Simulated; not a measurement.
# Mg2In2, a composed functional: a self-consistent calculation at fixed positions

Program: an electronic-structure code (development build), plane waves with its own PAW datasets. The cell is strained, with displaced atoms. It was generated, and needn't be a real material.

## Input

Lengths are in Å, energies in eV and positions fractional. Keys for the starting density, mixing and convergence are left out.

```yaml
crystal:
  lattice:
    - [4.629171, 0.038219, 0.019954]
    - [0.038219, 4.627993, 0.09738]
    - [0.019135, 0.093383, 4.467164]
  atoms:
    - { symbol: Mg, position: [0.976435, 0.396164, 0.532543] }
    - { symbol: Mg, position: [0.482237, 0.976705, 0.421487] }
    - { symbol: In, position: [0.009823, 0.093738, 0.994645] }
    - { symbol: In, position: [0.480305, 0.497588, 0.045868] }
kpoints:
  mp_grid: { grid: [2, 2, 3], shift: [0, 0, 0] }
magnetization:
  spin_polarized: false
scf:
  occupations: { method: fermi_dirac }
hamiltonian:
  pseudopotentials: { kind: paw }
  xc:
    exchange: pbe
    correlation: pbe
    exx: [{ coeff: 0.351, omega: 0.813 }, { coeff: 0.037 }]
basis:
  ecutwfc: 420
```

## Result

The hybrid ran on the mesh above. Its free energy and density were then corrected to a 4×4×4 mesh, by adding the change that a PBE run showed between the two meshes.

- Free energy: -15052.9209 eV per cell, -3763.2302 eV per atom (its zero depends on the PAW datasets)
- Valence electrons: 46
- k-points at the start of the run: 8
- Spin: not polarised

Electrons near each atom are the smooth valence density's integral over a sphere (radii in Å: Mg 1.40, In 1.40). The spheres may overlap, only waves up to 11 Å⁻¹ are summed, and the values aren't ionic charges.

| Atom | Electrons |
|---|---|
| Mg 1 | 9.01 |
| Mg 2 | 8.89 |
| In 3 | 11.58 |
| In 4 | 11.49 |

Long-wave Fourier components of the smooth valence density, as the integral over the cell of the density times exp(-iG·r), in electrons:

| h k l | d, Å | Re | Im |
|---|---|---|---|
| 1 0 0 | 4.629 | 0.03 | -1.55 |
| 0 1 0 | 4.625 | -0.06 | -9.61 |
| 0 0 1 | 4.464 | 4.11 | -4.72 |
| 1 1 0 | 3.298 | 2.44 | -11.0 |
| 0 1 1 | 3.281 | -0.17 | -3.28 |
| 1 -1 0 | 3.245 | 1.38 | 8.78 |
| 1 0 1 | 3.226 | -1.19 | 5.71 |
| 1 0 -1 | 3.200 | 0.56 | -9.22 |
| 0 1 -1 | 3.147 | -3.23 | 1.00 |
| 1 1 1 | 2.699 | 22.7 | 3.42 |
| 1 -1 -1 | 2.655 | 24.2 | 0.42 |
| 1 1 -1 | 2.609 | 21.0 | 2.60 |
| 1 -1 1 | 2.596 | 22.8 | 0.94 |
| 2 0 0 | 2.314 | 23.3 | 3.91 |

This state isn't known to be the ground state.
